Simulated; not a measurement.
# Tb2Ag2, PBE: a self-consistent calculation at fixed positions

Program: an electronic-structure code (development build), plane waves with its own PAW datasets. The cell is a known structure type with other elements put in, at an estimated volume. It was generated, and needn't be a real material.

## Input

Lengths are in Å, energies in eV and positions fractional. Keys for the starting density, mixing and convergence are left out.

```yaml
crystal:
  lattice:
    - [3.62925822, 0.0, 3.62925822]
    - [0.0, 3.62925822, 0.0]
    - [3.62925822, 0.0, -3.62925822]
  atoms:
    - { symbol: Tb, position: [0.0, 0.5, 0.5], spin: 6.0 }
    - { symbol: Tb, position: [0.5, 0.5, 0.0], spin: -6.0 }
    - { symbol: Ag, position: [0.0, 0.0, 0.0], spin: 0.0 }
    - { symbol: Ag, position: [0.5, 0.0, 0.5], spin: 0.0 }
kpoints:
  mp_grid: { grid: [4, 5, 4], shift: [0.5, 0.0, 0.5] }
magnetization:
  spin_polarized: true
scf:
  occupations: { method: fermi_dirac, width: 0.098 }
hamiltonian:
  pseudopotentials: { kind: paw }
  xc: pbe
basis:
  ecutwfc: 420
```

## Result

- Free energy: -35069.9503 eV per cell, -8767.4876 eV per atom (its zero depends on the PAW datasets)
- Energy extrapolated to zero smearing: -35069.7715 eV per cell
- Valence electrons: 76
- k-points at the start of the run: 40 (the crystal's symmetry wasn't imposed)
- Spin: collinear
- Total spin moment of the cell: about 0.0 μB

Electrons near each atom are the smooth valence density's integral over a sphere (radii in Å: Tb 1.40, Ag 1.40). The spheres may overlap, only waves up to 11 Å⁻¹ are summed, and the values aren't ionic charges. The spin moments are the program's own, from other spheres that don't overlap.

| Atom | Electrons | Spin moment, μB |
|---|---|---|
| Tb 1 | 16.73 | 5.85 |
| Tb 2 | 16.73 | -5.85 |
| Ag 3 | 18.15 | 0.00 |
| Ag 4 | 18.15 | 0.00 |

Long-wave Fourier components of the smooth valence density, as its integral over the cell times exp(-iG·r), in electrons:

| h k l | d, Å | Re | Im |
|---|---|---|---|
| 0 1 0 | 3.629 | 2.31 | 0.00 |
| 1 0 1 | 3.629 | 2.31 | 0.00 |
| 1 0 -1 | 3.629 | 2.31 | 0.00 |
| 0 0 2 | 2.566 | 42.3 | 0.00 |
| 1 1 1 | 2.566 | 42.3 | 0.00 |
| 1 1 -1 | 2.566 | 42.3 | 0.00 |
| 1 -1 1 | 2.566 | 42.3 | 0.00 |
| 1 -1 -1 | 2.566 | 42.3 | 0.00 |
| 2 0 0 | 2.566 | 42.3 | 0.00 |
| 0 1 2 | 2.095 | 1.16 | 0.00 |
| 0 1 -2 | 2.095 | 1.16 | 0.00 |
| 2 1 0 | 2.095 | 1.14 | 0.00 |
| 2 -1 0 | 2.095 | 1.14 | 0.00 |
| 0 2 0 | 1.815 | 27.7 | 0.00 |

This state isn't known to be the ground state. An open f shell has many self-consistent states, and a run often ends in a higher one.
